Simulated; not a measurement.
# F4S4Hg6, BLYP: a self-consistent calculation at fixed positions

Program: an electronic-structure code (development build), plane waves with its own PAW datasets. The cell is strained, with displaced atoms. It was generated, and needn't be a real material.

## Input

Lengths are in Å, energies in eV and positions fractional. Keys for the starting density, mixing and convergence are left out.

```yaml
crystal:
  lattice:
    - [-4.017287, 4.00659, 3.919582]
    - [4.128768, -4.19376, 4.218233]
    - [3.969899, 4.146372, -4.106752]
  atoms:
    - { symbol: F, position: [0.061635, 0.06886, 0.066362] }
    - { symbol: F, position: [0.507702, 0.99825, 0.421086] }
    - { symbol: F, position: [0.431311, 0.501673, 0.000186] }
    - { symbol: F, position: [0.010704, 0.438449, 0.484087] }
    - { symbol: S, position: [0.543541, 0.559378, 0.573688] }
    - { symbol: S, position: [0.48794, 0.999914, 0.939865] }
    - { symbol: S, position: [0.930612, 0.48887, 0.013495] }
    - { symbol: S, position: [0.011557, 0.931107, 0.50592] }
    - { symbol: Hg, position: [0.252576, 0.581055, 0.327783] }
    - { symbol: Hg, position: [0.747692, 0.910891, 0.179144] }
    - { symbol: Hg, position: [0.321304, 0.245456, 0.578039] }
    - { symbol: Hg, position: [0.187206, 0.756943, 0.931271] }
    - { symbol: Hg, position: [0.578298, 0.335829, 0.244194] }
    - { symbol: Hg, position: [0.919327, 0.175318, 0.737357] }
kpoints:
  mp_grid: { grid: [3, 3, 3], shift: [0.0, 0.5, 0.5] }
magnetization:
  spin_polarized: false
scf:
  occupations: { method: fermi_dirac, width: 0.1041 }
  lower_state_search: "off"
hamiltonian:
  pseudopotentials: { kind: paw }
  xc: blyp
basis:
  ecutwfc: 420
```

## Result

- Free energy: -89912.2720 eV per cell, -6422.3051 eV per atom (its zero depends on the PAW datasets)
- Energy extrapolated to zero smearing: -89912.2720 eV per cell
- Valence electrons: 172
- k-points at the start of the run: 14
- Spin: not polarised

Electrons near each atom are the smooth valence density's integral over a sphere (radii in Å: F 0.96, S 1.32, Hg 1.40). The spheres may overlap, only waves up to 11 Å⁻¹ are summed, and the values aren't ionic charges.

| Atom | Electrons |
|---|---|
| F 1 | 6.63 |
| F 2 | 6.64 |
| F 3 | 6.64 |
| F 4 | 6.65 |
| S 5 | 5.54 |
| S 6 | 5.61 |
| S 7 | 5.49 |
| S 8 | 5.54 |
| Hg 9 | 18.75 |
| Hg 10 | 18.57 |
| Hg 11 | 18.73 |
| Hg 12 | 18.67 |
| Hg 13 | 18.60 |
| Hg 14 | 18.63 |

Long-wave Fourier components of the smooth valence density, as its integral over the cell times exp(-iG·r), in electrons:

| h k l | d, Å | Re | Im |
|---|---|---|---|
| 0 1 -1 | 5.890 | -3.71 | 15.1 |
| 0 1 0 | 5.816 | -0.46 | -14.5 |
| 1 -1 0 | 5.773 | 0.43 | 17.3 |
| 0 0 1 | 5.712 | -0.52 | -18.4 |
| 1 0 -1 | 5.660 | -3.91 | -15.6 |
| 1 0 0 | 5.627 | -1.59 | -17.7 |
| 1 -1 1 | 4.073 | -9.23 | -2.12 |
| 1 1 -1 | 4.065 | -7.89 | -3.56 |
| 1 -1 -1 | 4.048 | -8.53 | -2.64 |
| 0 2 -1 | 3.408 | -22.1 | 33.7 |
| 1 -2 1 | 3.401 | -16.9 | -32.1 |
| 1 -2 0 | 3.380 | 19.8 | 29.0 |
| 0 1 -2 | 3.345 | 21.3 | 29.0 |
| 1 1 -2 | 3.332 | -16.5 | -26.8 |

This state isn't known to be the ground state.
